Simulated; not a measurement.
# Fe3NaPd4Sn4, PBE: a self-consistent calculation at fixed positions

Program: an electronic-structure code (development build), plane waves with its own PAW datasets. The cell is a crystal's, with a point defect. It was generated, and needn't be a real material.

## Input

Lengths are in Å, energies in eV and positions fractional. Keys for the starting density, mixing and convergence are left out.

```yaml
crystal:
  lattice:
    - [6.686696, 0.034749, 0.150592]
    - [0.036728, 7.459074, 0.069756]
    - [0.094015, 0.041202, 4.43281]
  atoms:
    - { symbol: Fe, position: [0.500059, 0.203514, 0.788712] }
    - { symbol: Fe, position: [0.52093, 0.80798, 0.240137] }
    - { symbol: Fe, position: [0.025627, 0.695434, 0.246392] }
    - { symbol: Na, position: [0.989312, 0.308222, 0.787994] }
    - { symbol: Pd, position: [0.695174, 0.586569, 0.749957] }
    - { symbol: Pd, position: [0.303851, 0.405039, 0.254873] }
    - { symbol: Pd, position: [0.798018, 0.080898, 0.246941] }
    - { symbol: Pd, position: [0.195597, 0.927846, 0.731952] }
    - { symbol: Sn, position: [0.808986, 0.920482, 0.767082] }
    - { symbol: Sn, position: [0.19578, 0.108956, 0.240434] }
    - { symbol: Sn, position: [0.69308, 0.412405, 0.267033] }
    - { symbol: Sn, position: [0.304274, 0.581751, 0.767212] }
kpoints:
  mp_grid: { grid: [3, 3, 4], shift: [0.0, 0.5, 0.5] }
magnetization:
  spin_polarized: false
scf:
  occupations: { method: methfessel_paxton, width: 0.0512 }
  lower_state_search: "off"
hamiltonian:
  pseudopotentials: { kind: paw }
  xc: pbe
basis:
  ecutwfc: 420
```

## Result

- Free energy: -66911.9176 eV per cell, -5575.9931 eV per atom (its zero depends on the PAW datasets)
- Energy extrapolated to zero smearing: -66911.9179 eV per cell
- Valence electrons: 185
- k-points at the start of the run: 18
- Spin: not polarised

Electrons near each atom are the smooth valence density's integral over a sphere (radii in Å: Fe 1.40, Na 1.40, Pd 1.40, Sn 1.40). The spheres may overlap, only waves up to 11 Å⁻¹ are summed, and the values aren't ionic charges.

| Atom | Electrons |
|---|---|
| Fe 1 | 15.19 |
| Fe 2 | 15.10 |
| Fe 3 | 15.10 |
| Na 4 | 8.51 |
| Pd 5 | 17.47 |
| Pd 6 | 17.64 |
| Pd 7 | 17.54 |
| Pd 8 | 17.42 |
| Sn 9 | 12.47 |
| Sn 10 | 12.55 |
| Sn 11 | 12.45 |
| Sn 12 | 12.40 |

Long-wave Fourier components of the smooth valence density, as its integral over the cell times exp(-iG·r), in electrons:

| h k l | d, Å | Re | Im |
|---|---|---|---|
| 0 1 0 | 7.458 | 2.24 | 2.08 |
| 1 0 0 | 6.682 | -7.09 | 0.11 |
| 1 1 0 | 5.000 | 11.5 | 8.03 |
| 1 -1 0 | 4.953 | 15.9 | -4.31 |
| 0 0 1 | 4.429 | 6.20 | -6.62 |
| 0 1 1 | 3.839 | -4.36 | -1.47 |
| 0 1 -1 | 3.778 | 6.17 | -4.42 |
| 1 0 1 | 3.768 | -2.37 | -3.84 |
| 0 2 0 | 3.729 | 7.68 | -3.01 |
| 1 0 -1 | 3.620 | -0.81 | 5.19 |
| 1 1 1 | 3.392 | 7.39 | 8.09 |
| 2 0 0 | 3.341 | -24.6 | -6.86 |
| 1 -1 1 | 3.335 | 18.0 | 5.45 |
| 1 2 0 | 3.269 | 13.8 | -2.29 |

This state isn't known to be the ground state.
